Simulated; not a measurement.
# B2Ru3Tl, a composed functional: a self-consistent calculation at fixed positions

Program: an electronic-structure code (development build), plane waves with its own PAW datasets. The cell is a known structure type with other elements put in, then strained and with its atoms displaced. It was generated, and needn't be a real material.

## Input

Lengths are in Å, energies in eV and positions fractional. Keys for the starting density, mixing and convergence are left out.

```yaml
crystal:
  lattice:
    - [2.714346, 4.731159, -0.031887]
    - [-2.70581, 4.72623, -0.040902]
    - [0.004835, -0.022538, 2.929014]
  atoms:
    - { symbol: B, position: [0.353856, 0.36838, 0.987411] }
    - { symbol: B, position: [0.648094, 0.64889, 0.045607] }
    - { symbol: Ru, position: [0.463841, 0.523573, 0.446088] }
    - { symbol: Ru, position: [0.509435, 0.993458, 0.441312] }
    - { symbol: Ru, position: [0.076037, 0.466245, 0.443448] }
    - { symbol: Tl, position: [0.964772, 0.962552, 0.044477] }
kpoints:
  mp_grid: { grid: [2, 2, 4], shift: [0, 0, 0] }
magnetization:
  spin_polarized: false
scf:
  occupations: { method: fermi_dirac }
hamiltonian:
  pseudopotentials: { kind: paw }
  xc:
    exchange: pbe
    correlation: pbe
    exx: { coeff: 0.135, omega: 0.313 }
basis:
  ecutwfc: 420
```

## Result

The hybrid ran on the mesh above. Its free energy and density were then corrected to a 4×4×6 mesh, by adding the change that a PBE run showed between the two meshes.

- Free energy: -29392.4021 eV per cell, -4898.7337 eV per atom (its zero depends on the PAW datasets)
- Valence electrons: 67
- k-points at the start of the run: 12
- Spin: not polarised

Electrons near each atom are the smooth valence density's integral over a sphere (radii in Å: B 1.15, Ru 1.40, Tl 1.40). The spheres may overlap, only waves up to 11 Å⁻¹ are summed, and the values aren't ionic charges.

| Atom | Electrons |
|---|---|
| B 1 | 4.05 |
| B 2 | 3.29 |
| Ru 3 | 16.29 |
| Ru 4 | 15.62 |
| Ru 5 | 15.93 |
| Tl 6 | 11.45 |

Long-wave Fourier components of the smooth valence density, as its integral over the cell times exp(-iG·r), in electrons:

| h k l | d, Å | Re | Im |
|---|---|---|---|
| 1 1 0 | 4.728 | -4.72 | 9.06 |
| 1 0 0 | 4.706 | -7.10 | -5.95 |
| 0 1 0 | 4.699 | -5.71 | 2.11 |
| 0 0 1 | 2.929 | -17.4 | -12.1 |
| 2 1 0 | 2.727 | 0.82 | 6.45 |
| 1 2 0 | 2.723 | -2.02 | 3.51 |
| 1 -1 0 | 2.710 | 1.14 | 9.83 |
| 1 1 -1 | 2.507 | 10.1 | -1.89 |
| 0 1 -1 | 2.497 | 10.6 | 0.22 |
| 1 0 -1 | 2.492 | 13.1 | 4.07 |
| 1 0 1 | 2.481 | 10.9 | 7.43 |
| 0 1 1 | 2.474 | 11.7 | 2.51 |
| 1 1 1 | 2.473 | 12.6 | 1.29 |
| 2 2 0 | 2.364 | 22.7 | 1.28 |

This state isn't known to be the ground state.
